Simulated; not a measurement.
# Ag8S4, a composed functional: a self-consistent calculation at fixed positions

Program: an electronic-structure code (development build), plane waves with its own PAW datasets. The cell is a slab in vacuum. It was generated, and needn't be a real material.

## Input

Lengths are in Å, energies in eV and positions fractional. Keys for the starting density, mixing and convergence are left out.

```yaml
crystal:
  lattice:
    - [4.138268, 0.0, 0.0]
    - [0.0184, 6.772795, 0.0]
    - [0.0, 0.0, 24.2994736]
  atoms:
    - { symbol: Ag, position: [0.151441, 0.338215, 0.45420647] }
    - { symbol: Ag, position: [0.974996, 0.852277, 0.65019818] }
    - { symbol: Ag, position: [0.595899, 0.692913, 0.49157268] }
    - { symbol: Ag, position: [0.547185, 0.184184, 0.61173969] }
    - { symbol: Ag, position: [0.71038, 0.064275, 0.40877188] }
    - { symbol: Ag, position: [0.664305, 0.54639, 0.37950417] }
    - { symbol: Ag, position: [0.045752, 0.010542, 0.53016873] }
    - { symbol: Ag, position: [0.045261, 0.513407, 0.57468277] }
    - { symbol: S, position: [0.347393, 0.250167, 0.34980182] }
    - { symbol: S, position: [0.042989, 0.754813, 0.43694488] }
    - { symbol: S, position: [0.41635, 0.798312, 0.58471677] }
    - { symbol: S, position: [0.706288, 0.259554, 0.50473945] }
kpoints:
  mp_grid: { grid: [4, 3, 1], shift: [0.5, 0.5, 0.0] }
magnetization:
  spin_polarized: false
scf:
  occupations: { method: gaussian, width: 0.0635 }
  lower_state_search: "off"
hamiltonian:
  pseudopotentials: { kind: paw }
  xc:
    exchange: { pbe: { weight: 1.0, kappa: 0.737, mu: 0.1913 } }
    correlation: lyp
efield:
  axis: 3
  dipole_correction: true
basis:
  ecutwfc: 420
```

## Result

- Free energy: -64099.4465 eV per cell, -5341.6205 eV per atom (its zero depends on the PAW datasets)
- Energy extrapolated to zero smearing: -64099.4346 eV per cell
- Valence electrons: 176
- k-points at the start of the run: 6
- Spin: not polarised

Electrons near each atom are the smooth valence density's integral over a sphere (radii in Å: Ag 1.40, S 1.32). The spheres may overlap, only waves up to 11 Å⁻¹ are summed, and the values aren't ionic charges.

| Atom | Electrons |
|---|---|
| Ag 1 | 18.17 |
| Ag 2 | 17.92 |
| Ag 3 | 18.19 |
| Ag 4 | 17.88 |
| Ag 5 | 18.02 |
| Ag 6 | 17.96 |
| Ag 7 | 18.19 |
| Ag 8 | 17.95 |
| S 9 | 5.15 |
| S 10 | 5.38 |
| S 11 | 5.39 |
| S 12 | 5.51 |

Long-wave Fourier components of the smooth valence density, as its integral over the cell times exp(-iG·r), in electrons:

| h k l | d, Å | Re | Im |
|---|---|---|---|
| 0 0 1 | 24.299 | -147 | 6.04 |
| 0 0 2 | 12.150 | 78.5 | -6.04 |
| 0 0 3 | 8.100 | -8.95 | -0.37 |
| 0 1 0 | 6.773 | 2.89 | -2.36 |
| 0 1 1 | 6.524 | -10.1 | 17.6 |
| 0 1 -1 | 6.524 | 8.83 | -11.6 |
| 0 0 4 | 6.075 | -28.9 | 7.58 |
| 0 1 2 | 5.916 | 6.96 | -20.9 |
| 0 1 -2 | 5.916 | -14.3 | 14.2 |
| 0 1 3 | 5.196 | 1.35 | 7.16 |
| 0 1 -3 | 5.196 | 9.12 | -7.10 |
| 0 0 5 | 4.860 | 28.7 | -9.17 |
| 0 1 4 | 4.522 | -3.96 | 14.9 |
| 0 1 -4 | 4.522 | 0.50 | 0.73 |

This state isn't known to be the ground state.
